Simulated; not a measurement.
# NiBr2, a composed functional: a self-consistent calculation at fixed positions

Program: an electronic-structure code (development build), plane waves with its own PAW datasets. The cell is strained, with displaced atoms. It was generated, and needn't be a real material.

## Input

Lengths are in Å, energies in eV and positions fractional. Keys for the starting density, mixing and convergence are left out.

```yaml
crystal:
  lattice:
    - [3.693453, 0.000422, 0.0027]
    - [-1.846361, 3.225968, -0.009945]
    - [-1.842171, 1.058886, 6.084792]
  atoms:
    - { symbol: Ni, position: [0.987499, 0.029381, 0.028731] }
    - { symbol: Br, position: [0.307091, 0.757984, 0.725551] }
    - { symbol: Br, position: [0.704844, 0.128897, 0.310521] }
kpoints:
  mp_grid: { grid: [4, 4, 2], shift: [0, 0, 0] }
magnetization:
  spin_polarized: false
scf:
  occupations: { method: fermi_dirac, width: 0.058 }
hamiltonian:
  pseudopotentials: { kind: paw }
  xc:
    exchange: pbe
    correlation: pbe
    exx: { coeff: 0.216, omega: 0.112 }
basis:
  ecutwfc: 420
```

## Result

The hybrid ran on the mesh above. Its free energy and density were then corrected to a 6×6×3 mesh, by adding the change that a PBE run showed between the two meshes.

- Free energy: -11407.2651 eV per cell, -3802.4217 eV per atom (its zero depends on the PAW datasets)
- Valence electrons: 32
- k-points at the start of the run: 20
- Spin: not polarised

Electrons near each atom are the smooth valence density's integral over a sphere (radii in Å: Ni 1.38, Br 1.40). The spheres may overlap, only waves up to 11 Å⁻¹ are summed, and the values aren't ionic charges.

| Atom | Electrons |
|---|---|
| Ni 1 | 16.99 |
| Br 2 | 6.01 |
| Br 3 | 6.02 |

Long-wave Fourier components of the smooth valence density, as the integral over the cell of the density times exp(-iG·r), in electrons:

| h k l | d, Å | Re | Im |
|---|---|---|---|
| 0 0 1 | 6.089 | 13.3 | -2.61 |
| 0 1 0 | 3.180 | 15.8 | -1.64 |
| 1 0 0 | 3.157 | 11.8 | 1.18 |
| 1 -1 -1 | 3.155 | 13.5 | 5.63 |
| 0 0 2 | 3.045 | 7.73 | -3.71 |
| 0 1 1 | 3.037 | 7.15 | -6.24 |
| 1 -1 0 | 3.028 | 7.82 | 5.77 |
| 1 0 -1 | 3.026 | 8.34 | 3.16 |
| 0 1 -1 | 2.642 | 15.5 | 1.41 |
| 1 0 1 | 2.622 | 16.8 | -1.92 |
| 1 -1 -2 | 2.619 | 14.0 | 6.84 |
| 1 -1 1 | 2.414 | 13.0 | 0.50 |
| 0 1 2 | 2.412 | 10.7 | -6.30 |
| 1 0 -2 | 2.411 | 13.3 | 5.59 |

This state isn't known to be the ground state. Spin polarisation was switched off, and a magnetic state may lie much lower.
